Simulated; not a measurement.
# Sr4Sn2S8, PBEsol: a self-consistent calculation at fixed positions

Program: an electronic-structure code (development build), plane waves with its own PAW datasets. The cell is a slab in vacuum. It was generated, and needn't be a real material.

## Input

Lengths are in Å, energies in eV and positions fractional. Keys for the starting density, mixing and convergence are left out.

```yaml
crystal:
  lattice:
    - [6.512821, 0.0, 0.0]
    - [-2.191215, -11.485724, 0.0]
    - [0.0, 0.0, 17.73796463]
  atoms:
    - { symbol: Sr, position: [0.121204, 0.095856, 0.45326526] }
    - { symbol: Sr, position: [0.993828, 0.738854, 0.59079711] }
    - { symbol: Sr, position: [0.773653, 0.341499, 0.47182464] }
    - { symbol: Sr, position: [0.428058, 0.802204, 0.41078656] }
    - { symbol: Sn, position: [0.317118, 0.496438, 0.58163522] }
    - { symbol: Sn, position: [0.684527, 0.989427, 0.59892918] }
    - { symbol: S, position: [0.610487, 0.10904, 0.40107082] }
    - { symbol: S, position: [0.919683, 0.198388, 0.58705312] }
    - { symbol: S, position: [0.446414, 0.665133, 0.58120772] }
    - { symbol: S, position: [0.04194, 0.602494, 0.41651797] }
    - { symbol: S, position: [0.317401, 0.367416, 0.47151398] }
    - { symbol: S, position: [0.312265, 0.975507, 0.58315618] }
    - { symbol: S, position: [0.885843, 0.478966, 0.59626156] }
    - { symbol: S, position: [0.814928, 0.874991, 0.49782543] }
kpoints:
  mp_grid: { grid: [3, 2, 1], shift: [0.0, 0.5, 0.0] }
magnetization:
  spin_polarized: false
scf:
  occupations: { method: fermi_dirac }
hamiltonian:
  pseudopotentials: { kind: paw }
  xc: pbesol
basis:
  ecutwfc: 420
```

## Result

- Free energy: -32956.2754 eV per cell, -2354.0197 eV per atom (its zero depends on the PAW datasets)
- Energy extrapolated to zero smearing: -32956.0626 eV per cell
- Valence electrons: 116
- k-points at the start of the run: 3
- Spin: not polarised

Electrons near each atom are the smooth valence density's integral over a sphere (radii in Å: Sr 1.40, Sn 1.40, S 1.32). The spheres may overlap, only waves up to 11 Å⁻¹ are summed, and the values aren't ionic charges.

| Atom | Electrons |
|---|---|
| Sr 1 | 7.96 |
| Sr 2 | 8.01 |
| Sr 3 | 8.03 |
| Sr 4 | 7.92 |
| Sn 5 | 12.54 |
| Sn 6 | 12.18 |
| S 7 | 5.10 |
| S 8 | 5.13 |
| S 9 | 5.64 |
| S 10 | 5.03 |
| S 11 | 5.19 |
| S 12 | 5.23 |
| S 13 | 5.15 |
| S 14 | 5.35 |

Long-wave Fourier components of the smooth valence density, as its integral over the cell times exp(-iG·r), in electrons:

| h k l | d, Å | Re | Im |
|---|---|---|---|
| 0 0 1 | 17.738 | -99.9 | 15.1 |
| 0 1 0 | 11.486 | 3.77 | 4.41 |
| 0 1 1 | 9.641 | -6.65 | -4.85 |
| 0 1 -1 | 9.641 | 1.51 | -0.14 |
| 0 0 2 | 8.869 | 59.6 | -22.9 |
| 0 1 2 | 7.020 | 6.86 | 1.75 |
| 0 1 -2 | 7.020 | -7.29 | -6.41 |
| 1 0 0 | 6.397 | 0.66 | 0.93 |
| 1 -1 0 | 6.096 | -11.5 | 19.3 |
| 1 0 1 | 6.018 | -3.87 | 1.94 |
| 1 0 -1 | 6.018 | 1.28 | -2.55 |
| 0 0 3 | 5.913 | -13.4 | 20.3 |
| 1 -1 1 | 5.765 | 0.38 | -13.4 |
| 1 -1 -1 | 5.765 | 15.2 | -18.7 |

This state isn't known to be the ground state.
